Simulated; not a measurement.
# Pr2Mo2Si6, PBE: a self-consistent calculation at fixed positions

Program: an electronic-structure code (development build), plane waves with its own PAW datasets. The cell is a known structure type with other elements put in, then strained and with its atoms displaced. It was generated, and needn't be a real material.

## Input

Lengths are in Å, energies in eV and positions fractional. Keys for the starting density, mixing and convergence are left out.

```yaml
crystal:
  lattice:
    - [2.962608, 5.346509, 0.128757]
    - [-3.160111, 5.460538, 0.155313]
    - [-0.024664, 0.152319, 5.592769]
  atoms:
    - { symbol: Pr, position: [0.332385, 0.331061, 0.754213] }
    - { symbol: Pr, position: [0.670064, 0.664226, 0.2429] }
    - { symbol: Mo, position: [0.006686, 0.991848, 0.003098] }
    - { symbol: Mo, position: [0.002673, 0.990144, 0.49808] }
    - { symbol: Si, position: [0.192443, 0.191474, 0.249797] }
    - { symbol: Si, position: [0.80124, 0.387928, 0.745261] }
    - { symbol: Si, position: [0.602196, 0.195652, 0.246005] }
    - { symbol: Si, position: [0.8017, 0.811218, 0.761547] }
    - { symbol: Si, position: [0.195734, 0.602261, 0.24321] }
    - { symbol: Si, position: [0.382031, 0.816032, 0.743927] }
kpoints:
  mp_grid: { grid: [4, 4, 3], shift: [0.5, 0.0, 0.0] }
magnetization:
  spin_polarized: true
scf:
  occupations: { method: fermi_dirac }
hamiltonian:
  pseudopotentials: { kind: paw }
  xc: pbe
basis:
  ecutwfc: 420
```

## Result

- Free energy: -27601.1942 eV per cell, -2760.1194 eV per atom (its zero depends on the PAW datasets)
- Energy extrapolated to zero smearing: -27600.9933 eV per cell
- Valence electrons: 78
- k-points at the start of the run: 24
- Spin: collinear
- Total spin moment of the cell: about 4.1 μB

Electrons near each atom are the smooth valence density's integral over a sphere (radii in Å: Pr 1.40, Mo 1.40, Si 1.40). The spheres may overlap, only waves up to 11 Å⁻¹ are summed, and the values aren't ionic charges. The spin moments are the program's own, from other spheres that don't overlap.

| Atom | Electrons | Spin moment, μB |
|---|---|---|
| Pr 1 | 10.49 | 2.01 |
| Pr 2 | 10.49 | 2.02 |
| Mo 3 | 12.97 | -0.04 |
| Mo 4 | 12.94 | -0.04 |
| Si 5 | 3.50 | 0.00 |
| Si 6 | 3.40 | 0.00 |
| Si 7 | 3.52 | -0.01 |
| Si 8 | 3.49 | 0.00 |
| Si 9 | 3.52 | -0.01 |
| Si 10 | 3.57 | -0.01 |

Long-wave Fourier components of the smooth valence density, as its integral over the cell times exp(-iG·r), in electrons:

| h k l | d, Å | Re | Im |
|---|---|---|---|
| 0 0 1 | 5.587 | 0.92 | -0.37 |
| 0 1 0 | 5.409 | 13.0 | 0.94 |
| 1 1 0 | 5.395 | 12.5 | 0.62 |
| 1 0 0 | 5.241 | 12.8 | -0.77 |
| 1 1 1 | 3.988 | -8.96 | -0.37 |
| 0 1 1 | 3.952 | 8.37 | 0.24 |
| 1 0 1 | 3.861 | 8.32 | -0.44 |
| 0 1 -1 | 3.823 | -8.68 | -0.01 |
| 1 0 -1 | 3.786 | -8.60 | 0.33 |
| 1 1 -1 | 3.781 | 7.88 | 0.07 |
| 1 2 0 | 3.151 | 26.4 | 1.42 |
| 1 -1 0 | 3.060 | 25.5 | -1.71 |
| 2 1 0 | 3.052 | 25.5 | -0.14 |
| 1 2 1 | 2.806 | 0.19 | -0.67 |

This state isn't known to be the ground state. An open f shell has many self-consistent states, and a run often ends in a higher one.
